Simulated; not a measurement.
# Mn2V2, a composed functional: a self-consistent calculation at fixed positions

Program: an electronic-structure code (development build), plane waves with its own PAW datasets. The cell is strained, with displaced atoms. It was generated, and needn't be a real material.

## Input

Lengths are in Å, energies in eV and positions fractional. Keys for the starting density, mixing and convergence are left out.

```yaml
crystal:
  lattice:
    - [2.964128, -0.012927, -2.970156]
    - [-0.002796, 2.947527, 0.010131]
    - [2.959263, 0.007335, 2.965291]
  atoms:
    - { symbol: Mn, position: [0.988344, 0.015264, 0.009407] }
    - { symbol: Mn, position: [0.514073, 0.006363, 0.504338] }
    - { symbol: V, position: [0.015094, 0.521413, 0.497628] }
    - { symbol: V, position: [0.486714, 0.497823, 0.997289] }
kpoints:
  mp_grid: { grid: [4, 6, 4], shift: [0.0, 0.5, 0.0] }
magnetization:
  spin_polarized: false
scf:
  occupations: { method: fermi_dirac }
  lower_state_search: "off"
hamiltonian:
  pseudopotentials: { kind: paw }
  xc:
    exchange: { pbe: { weight: 1.0, kappa: 1.172, mu: 0.121 } }
    correlation: { pbe: { weight: 1.0, beta: 0.0662 } }
basis:
  ecutwfc: 420
```

## Result

- Free energy: -13492.9772 eV per cell, -3373.2443 eV per atom (its zero depends on the PAW datasets)
- Energy extrapolated to zero smearing: -13492.9456 eV per cell
- Valence electrons: 56
- k-points at the start of the run: 48
- Spin: not polarised

Electrons near each atom are the smooth valence density's integral over a sphere (radii in Å: Mn 1.40, V 1.40). The spheres may overlap, only waves up to 11 Å⁻¹ are summed, and the values aren't ionic charges.

| Atom | Electrons |
|---|---|
| Mn 1 | 14.84 |
| Mn 2 | 14.84 |
| V 3 | 12.44 |
| V 4 | 12.43 |

Long-wave Fourier components of the smooth valence density, as its integral over the cell times exp(-iG·r), in electrons:

| h k l | d, Å | Re | Im |
|---|---|---|---|
| 1 0 0 | 4.196 | 0.00 | 0.18 |
| 0 0 1 | 4.189 | -0.02 | -0.37 |
| 1 0 -1 | 2.968 | 4.16 | 1.10 |
| 1 0 1 | 2.962 | 4.19 | -1.23 |
| 0 1 0 | 2.947 | 4.19 | -0.41 |
| 1 -1 0 | 2.419 | -0.13 | 2.13 |
| 0 1 1 | 2.415 | -0.13 | -1.82 |
| 0 1 -1 | 2.407 | -0.08 | -1.22 |
| 1 1 0 | 2.405 | 0.22 | 3.16 |
| 1 -1 -1 | 2.099 | 27.2 | 2.06 |
| 2 0 0 | 2.098 | 27.0 | -0.37 |
| 0 0 2 | 2.095 | 27.3 | -0.96 |
| 1 -1 1 | 2.091 | 27.2 | 1.10 |
| 1 1 1 | 2.087 | 27.0 | -2.41 |

This state isn't known to be the ground state.
